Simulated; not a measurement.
# Ca2Mg2C4O12, a composed functional: a self-consistent calculation at fixed positions

Program: an electronic-structure code (development build), plane waves with its own PAW datasets. The cell is disordered. It was generated, and needn't be a real material.

## Input

Lengths are in Å, energies in eV and positions fractional. Keys for the starting density, mixing and convergence are left out.

```yaml
crystal:
  lattice:
    - [6.08436, -0.241893, -0.16793]
    - [0.215361, 5.831193, -0.622678]
    - [0.345663, 0.091248, 6.509087]
  atoms:
    - { symbol: Ca, position: [0.366844, 0.199015, 0.237155] }
    - { symbol: Ca, position: [0.77555, 0.592448, 0.269084] }
    - { symbol: Mg, position: [0.490262, 0.574257, 0.681814] }
    - { symbol: Mg, position: [0.799042, 0.944581, 0.667825] }
    - { symbol: C, position: [0.110393, 0.752236, 0.501006] }
    - { symbol: C, position: [0.348275, 0.641361, 0.334799] }
    - { symbol: C, position: [0.7711, 0.057918, 0.253177] }
    - { symbol: C, position: [0.271112, 0.908595, 0.919147] }
    - { symbol: O, position: [0.040162, 0.952217, 0.310293] }
    - { symbol: O, position: [0.118721, 0.205554, 0.7008] }
    - { symbol: O, position: [0.689889, 0.263878, 0.499684] }
    - { symbol: O, position: [0.835525, 0.323201, 0.802794] }
    - { symbol: O, position: [0.970271, 0.47374, 0.595139] }
    - { symbol: O, position: [0.490518, 0.229218, 0.848985] }
    - { symbol: O, position: [0.550497, 0.813875, 0.007345] }
    - { symbol: O, position: [0.996894, 0.835604, 0.033168] }
    - { symbol: O, position: [0.410769, 0.976189, 0.670525] }
    - { symbol: O, position: [0.191406, 0.453153, 0.886874] }
    - { symbol: O, position: [0.816783, 0.629836, 0.876259] }
    - { symbol: O, position: [0.083595, 0.704833, 0.774384] }
kpoints:
  mp_grid: { grid: [3, 3, 3], shift: [0.0, 0.0, 0.5] }
magnetization:
  spin_polarized: false
scf:
  occupations: { method: fermi_dirac }
  lower_state_search: "off"
hamiltonian:
  pseudopotentials: { kind: paw }
  xc:
    exchange: { pbe: { weight: 1.0, kappa: 0.458, mu: 0.1119 } }
    correlation: lyp
basis:
  ecutwfc: 420
```

## Result

- Free energy: -15021.8270 eV per cell, -751.0913 eV per atom (its zero depends on the PAW datasets)
- Energy extrapolated to zero smearing: -15021.6125 eV per cell
- Valence electrons: 128
- k-points at the start of the run: 14
- Spin: not polarised

Electrons near each atom are the smooth valence density's integral over a sphere (radii in Å: Ca 1.40, Mg 1.40, C 1.06, O 0.95). The spheres may overlap, only waves up to 11 Å⁻¹ are summed, and the values aren't ionic charges.

| Atom | Electrons |
|---|---|
| Ca 1 | 8.37 |
| Ca 2 | 8.44 |
| Mg 3 | 8.87 |
| Mg 4 | 8.85 |
| C 5 | 3.37 |
| C 6 | 3.26 |
| C 7 | 3.15 |
| C 8 | 3.18 |
| O 9 | 5.44 |
| O 10 | 5.25 |
| O 11 | 5.42 |
| O 12 | 5.29 |
| O 13 | 5.35 |
| O 14 | 5.31 |
| O 15 | 5.36 |
| O 16 | 5.39 |
| O 17 | 5.35 |
| O 18 | 5.28 |
| O 19 | 5.39 |
| O 20 | 5.46 |

Long-wave Fourier components of the smooth valence density, as the integral over the cell of the density times exp(-iG·r), in electrons:

| h k l | d, Å | Re | Im |
|---|---|---|---|
| 0 0 1 | 6.490 | -2.18 | 23.9 |
| 1 0 0 | 6.090 | 4.75 | 6.44 |
| 0 1 0 | 5.844 | -0.94 | 8.03 |
| 0 1 -1 | 4.552 | 0.22 | 13.9 |
| 1 0 1 | 4.497 | -1.53 | -2.96 |
| 1 0 -1 | 4.386 | -1.99 | -6.61 |
| 1 1 0 | 4.222 | -3.33 | 5.47 |
| 1 -1 0 | 4.212 | 2.10 | -12.3 |
| 0 1 1 | 4.161 | 1.82 | -0.32 |
| 1 -1 1 | 3.674 | -7.09 | -13.0 |
| 1 1 -1 | 3.619 | -11.3 | 2.72 |
| 1 1 1 | 3.464 | -10.6 | -0.29 |
| 1 -1 -1 | 3.407 | 14.8 | 5.29 |
| 0 0 2 | 3.245 | -22.6 | 0.43 |

This state isn't known to be the ground state.
